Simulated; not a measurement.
# Rh4Ge4Sm2, PBE: a self-consistent calculation at fixed positions

Program: an electronic-structure code (development build), plane waves with its own PAW datasets. The cell is strained, with displaced atoms. It was generated, and needn't be a real material.

## Input

Lengths are in Å, energies in eV and positions fractional. Keys for the starting density, mixing and convergence are left out.

```yaml
crystal:
  lattice:
    - [-2.148903, 2.181509, 5.269277]
    - [4.183582, -0.060386, -0.021421]
    - [-0.120773, 8.265311, 0.13526]
  atoms:
    - { symbol: Rh, position: [0.566168, 0.26625, 0.602513] }
    - { symbol: Rh, position: [0.489128, 0.254917, 0.123507] }
    - { symbol: Rh, position: [0.497964, 0.748352, 0.871614] }
    - { symbol: Rh, position: [0.523227, 0.754058, 0.402081] }
    - { symbol: Ge, position: [0.730493, 0.372137, 0.325422] }
    - { symbol: Ge, position: [0.769379, 0.364103, 0.809563] }
    - { symbol: Ge, position: [0.208995, 0.586998, 0.189679] }
    - { symbol: Ge, position: [0.237632, 0.67847, 0.690942] }
    - { symbol: Sm, position: [0.981173, 0.987544, 0.044403] }
    - { symbol: Sm, position: [0.982468, 0.945692, 0.513096] }
kpoints:
  mp_grid: { grid: [4, 5, 3], shift: [0.0, 0.0, 0.0] }
magnetization:
  spin_polarized: false
scf:
  occupations: { method: fermi_dirac }
  lower_state_search: "off"
hamiltonian:
  pseudopotentials: { kind: paw }
  xc: pbe
basis:
  ecutwfc: 420
```

## Result

- Free energy: -59277.8048 eV per cell, -5927.7805 eV per atom (its zero depends on the PAW datasets)
- Energy extrapolated to zero smearing: -59276.9780 eV per cell
- Valence electrons: 156
- k-points at the start of the run: 31
- Spin: not polarised

Electrons near each atom are the smooth valence density's integral over a sphere (radii in Å: Rh 1.40, Ge 1.40, Sm 1.40). The spheres may overlap, only waves up to 11 Å⁻¹ are summed, and the values aren't ionic charges.

| Atom | Electrons |
|---|---|
| Rh 1 | 16.70 |
| Rh 2 | 16.33 |
| Rh 3 | 16.36 |
| Rh 4 | 16.54 |
| Ge 5 | 13.95 |
| Ge 6 | 13.36 |
| Ge 7 | 13.22 |
| Ge 8 | 13.34 |
| Sm 9 | 13.71 |
| Sm 10 | 13.75 |

Long-wave Fourier components of the smooth valence density, as its integral over the cell times exp(-iG·r), in electrons:

| h k l | d, Å | Re | Im |
|---|---|---|---|
| 0 0 1 | 7.597 | -4.91 | -1.48 |
| 1 0 1 | 5.411 | 0.84 | -10.1 |
| 1 0 0 | 5.223 | -27.4 | 9.93 |
| 1 -1 0 | 3.895 | -14.2 | -4.54 |
| 1 0 2 | 3.884 | -18.2 | -5.09 |
| 0 1 0 | 3.870 | -9.75 | 3.94 |
| 0 0 2 | 3.799 | -3.41 | -6.21 |
| 1 -1 1 | 3.730 | 1.57 | -5.66 |
| 1 0 -1 | 3.680 | 5.41 | -5.77 |
| 0 1 1 | 3.636 | -6.58 | -2.63 |
| 0 1 -1 | 3.287 | 5.65 | -5.21 |
| 1 -1 -1 | 3.251 | 4.45 | 14.2 |
| 1 -1 2 | 2.982 | 11.6 | -2.88 |
| 0 1 2 | 2.897 | 11.7 | -2.85 |

This state isn't known to be the ground state.
